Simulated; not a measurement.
# NdBi2O4Br, PBE: a self-consistent calculation at fixed positions

Program: an electronic-structure code (development build), plane waves with its own PAW datasets. The cell is disordered. It was generated, and needn't be a real material.

## Input

Lengths are in Å, energies in eV and positions fractional. Keys for the starting density, mixing and convergence are left out.

```yaml
crystal:
  lattice:
    - [5.606275, -0.203331, -0.84449]
    - [-1.156925, 5.873693, -0.388394]
    - [-0.042699, 1.161161, 4.859944]
  atoms:
    - { symbol: Nd, position: [0.390955, 0.720486, 0.293881] }
    - { symbol: Bi, position: [0.234592, 0.28997, 0.893526] }
    - { symbol: Bi, position: [0.652088, 0.168329, 0.663081] }
    - { symbol: O, position: [0.961672, 0.533874, 0.585516] }
    - { symbol: O, position: [0.712584, 0.679281, 0.807548] }
    - { symbol: O, position: [0.920231, 0.960627, 0.085355] }
    - { symbol: O, position: [0.849906, 0.622672, 0.196012] }
    - { symbol: Br, position: [0.013431, 0.929545, 0.564145] }
kpoints:
  mp_grid: { grid: [4, 3, 4], shift: [0.5, 0.0, 0.0] }
magnetization:
  spin_polarized: false
scf:
  occupations: { method: fermi_dirac }
  lower_state_search: "off"
hamiltonian:
  pseudopotentials: { kind: paw }
  xc: pbe
basis:
  ecutwfc: 420
```

## Result

- Free energy: -37164.0938 eV per cell, -4645.5117 eV per atom (its zero depends on the PAW datasets)
- Energy extrapolated to zero smearing: -37163.6857 eV per cell
- Valence electrons: 75
- k-points at the start of the run: 24
- Spin: not polarised

Electrons near each atom are the smooth valence density's integral over a sphere (radii in Å: Nd 1.40, Bi 1.40, O 0.95, Br 1.40). The spheres may overlap, only waves up to 11 Å⁻¹ are summed, and the values aren't ionic charges.

| Atom | Electrons |
|---|---|
| Nd 1 | 11.34 |
| Bi 2 | 12.73 |
| Bi 3 | 12.67 |
| O 4 | 5.40 |
| O 5 | 5.33 |
| O 6 | 5.37 |
| O 7 | 5.27 |
| Br 8 | 6.05 |

Long-wave Fourier components of the smooth valence density, as its integral over the cell times exp(-iG·r), in electrons:

| h k l | d, Å | Re | Im |
|---|---|---|---|
| 0 1 0 | 5.803 | -0.56 | 1.90 |
| 1 0 0 | 5.492 | 3.47 | 4.52 |
| 0 0 1 | 4.885 | -0.52 | 9.09 |
| 1 -1 0 | 4.443 | 5.18 | 1.22 |
| 0 1 1 | 4.017 | 19.0 | -2.16 |
| 1 0 -1 | 3.912 | 7.93 | -5.91 |
| 1 -1 -1 | 3.696 | 15.2 | 2.05 |
| 1 1 0 | 3.650 | -5.52 | 5.30 |
| 0 1 -1 | 3.509 | -18.6 | -5.09 |
| 1 0 1 | 3.434 | -3.38 | -5.55 |
| 1 -1 1 | 2.990 | 20.7 | 4.23 |
| 1 1 -1 | 2.925 | 0.20 | 7.76 |
| 1 1 1 | 2.923 | -14.9 | -9.50 |
| 0 2 0 | 2.901 | -9.45 | -10.5 |

This state isn't known to be the ground state.
